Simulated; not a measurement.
# Ag2Se4Y2, r2SCAN: a self-consistent calculation at fixed positions

Program: an electronic-structure code (development build), plane waves with its own PAW datasets. The cell is a known structure type with other elements put in, at an estimated volume. It was generated, and needn't be a real material.

## Input

Lengths are in Å, energies in eV and positions fractional. Keys for the starting density, mixing and convergence are left out.

```yaml
crystal:
  lattice:
    - [0.0, 6.185289, 0.0]
    - [6.185289, 0.0, 0.0]
    - [3.092644, 3.092644, -5.581922]
  atoms:
    - { symbol: Ag, position: [0.0, 0.0, 0.0] }
    - { symbol: Ag, position: [0.75, 0.25, 0.5] }
    - { symbol: Se, position: [0.375, 0.395, 0.75] }
    - { symbol: Se, position: [0.605, 0.125, 0.25] }
    - { symbol: Se, position: [0.875, 0.855, 0.75] }
    - { symbol: Se, position: [0.145, 0.625, 0.25] }
    - { symbol: "Y", position: [0.5, 0.5, 0.0] }
    - { symbol: "Y", position: [0.25, 0.75, 0.5] }
kpoints:
  mp_grid: { grid: [4, 4, 3], shift: [0.0, 0.0, 0.0] }
magnetization:
  spin_polarized: false
scf:
  occupations: { method: fermi_dirac }
  lower_state_search: "off"
hamiltonian:
  pseudopotentials: { kind: paw }
  xc: r2scan
basis:
  ecutwfc: 500
```

## Result

- Free energy: -44848.0294 eV per cell, -5606.0037 eV per atom (its zero depends on the PAW datasets)
- Energy extrapolated to zero smearing: -44848.0294 eV per cell
- Valence electrons: 124
- k-points at the start of the run: 17
- Spin: not polarised

Electrons near each atom are the smooth valence density's integral over a sphere (radii in Å: Ag 1.40, Se 1.40, Y 1.40). The spheres may overlap, only waves up to 11 Å⁻¹ are summed, and the values aren't ionic charges.

| Atom | Electrons |
|---|---|
| Ag 1 | 18.00 |
| Ag 2 | 18.00 |
| Se 3 | 15.34 |
| Se 4 | 15.34 |
| Se 5 | 15.34 |
| Se 6 | 15.34 |
| Y 7 | 9.19 |
| Y 8 | 9.19 |

Long-wave Fourier components of the smooth valence density, as the integral over the cell of the density times exp(-iG·r), in electrons:

| h k l | d, Å | Re | Im |
|---|---|---|---|
| 0 1 0 | 5.410 | 5.74 | -5.74 |
| 0 1 1 | 5.410 | 5.74 | 5.74 |
| 1 0 0 | 5.410 | 5.74 | 5.74 |
| 1 0 1 | 5.410 | 5.74 | -5.74 |
| 1 1 2 | 3.443 | 39.7 | -47.3 |
| 1 1 0 | 3.443 | 39.7 | 47.3 |
| 1 -1 1 | 3.443 | 39.7 | 47.3 |
| 1 -1 -1 | 3.443 | 39.7 | -47.3 |
| 0 1 2 | 3.189 | 9.58 | -9.58 |
| 1 0 2 | 3.189 | 9.58 | 9.58 |
| 0 1 -1 | 3.189 | 9.58 | 9.58 |
| 1 0 -1 | 3.189 | 9.58 | -9.58 |
| 0 2 1 | 3.093 | -7.12 | 0.00 |
| 2 0 1 | 3.093 | -7.12 | 0.00 |

This state isn't known to be the ground state.
